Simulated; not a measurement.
# F6FeNb, r2SCAN +U: a self-consistent calculation at fixed positions

Program: an electronic-structure code (development build), plane waves with its own PAW datasets. The cell is strained, with displaced atoms. It was generated, and needn't be a real material.

## Input

Lengths are in Å, energies in eV and positions fractional. Keys for the starting density, mixing and convergence are left out.

```yaml
crystal:
  lattice:
    - [5.457495, 0.034482, -0.012451]
    - [-2.698885, 4.706734, -0.006973]
    - [-2.729568, 1.544228, 4.675131]
  atoms:
    - { symbol: F, position: [0.311257, 0.224259, 0.243532] }
    - { symbol: F, position: [0.760998, 0.853383, 0.231419] }
    - { symbol: F, position: [0.21444, 0.60511, 0.317875] }
    - { symbol: F, position: [0.71268, 0.720934, 0.80332] }
    - { symbol: F, position: [0.224298, 0.180367, 0.723884] }
    - { symbol: F, position: [0.876602, 0.379689, 0.740929] }
    - { symbol: Fe, position: [0.968877, 0.946634, 0.991613], spin: 4.0 }
    - { symbol: Nb, position: [0.509042, 0.496188, 0.477012], spin: 1.0 }
kpoints:
  mp_grid: { grid: [4, 4, 4], shift: [0.0, 0.5, 0.0] }
magnetization:
  spin_polarized: true
scf:
  occupations: { method: gaussian, width: 0.1773 }
hamiltonian:
  pseudopotentials: { kind: paw }
  xc: r2scan
  hubbard:
    projectors: all-electron-ortho-atomic
    sites:
      - { species: Fe, l: d, u: 2.5, j: 0.44 }
      - { species: Nb, l: d, u: 4.75, j: 0.58 }
    double_counting: amf
basis:
  ecutwfc: 500
```

## Result

- Free energy: -13913.7831 eV per cell, -1739.2229 eV per atom (its zero depends on the PAW datasets)
- Energy extrapolated to zero smearing: -13913.7831 eV per cell
- Valence electrons: 71
- k-points at the start of the run: 32
- Spin: collinear
- Total spin moment of the cell: about 1.0 μB

Electrons near each atom are the smooth valence density's integral over a sphere (radii in Å: F 0.96, Fe 1.40, Nb 1.40). The spheres may overlap, only waves up to 11 Å⁻¹ are summed, and the values aren't ionic charges. The spin moments are the program's own, from other spheres that don't overlap.

| Atom | Electrons | Spin moment, μB |
|---|---|---|
| F 1 | 6.77 | 0.05 |
| F 2 | 6.79 | 0.03 |
| F 3 | 6.94 | 0.01 |
| F 4 | 6.90 | 0.02 |
| F 5 | 6.75 | 0.02 |
| F 6 | 6.74 | 0.02 |
| Fe 7 | 16.33 | 0.02 |
| Nb 8 | 12.19 | 0.30 |

Long-wave Fourier components of the smooth valence density, as its integral over the cell times exp(-iG·r), in electrons:

| h k l | d, Å | Re | Im |
|---|---|---|---|
| 0 0 1 | 4.673 | 3.35 | -0.28 |
| 1 0 0 | 4.491 | 7.53 | 1.73 |
| 0 1 0 | 4.484 | 0.37 | 2.84 |
| 1 -1 -1 | 4.458 | 3.19 | -0.90 |
| 1 0 -1 | 3.946 | 28.0 | 1.12 |
| 0 1 1 | 3.907 | 27.8 | 4.81 |
| 1 -1 0 | 3.902 | 32.4 | 0.12 |
| 0 1 -1 | 2.822 | 12.9 | 6.80 |
| 1 0 1 | 2.812 | 7.68 | 12.2 |
| 1 -1 -2 | 2.811 | 9.09 | -3.73 |
| 1 1 0 | 2.743 | -0.87 | 4.30 |
| 2 -1 -1 | 2.729 | 5.19 | 0.62 |
| 1 -2 -1 | 2.713 | 6.05 | -2.65 |
| 1 0 -2 | 2.422 | 2.37 | 3.45 |

This state isn't known to be the ground state.
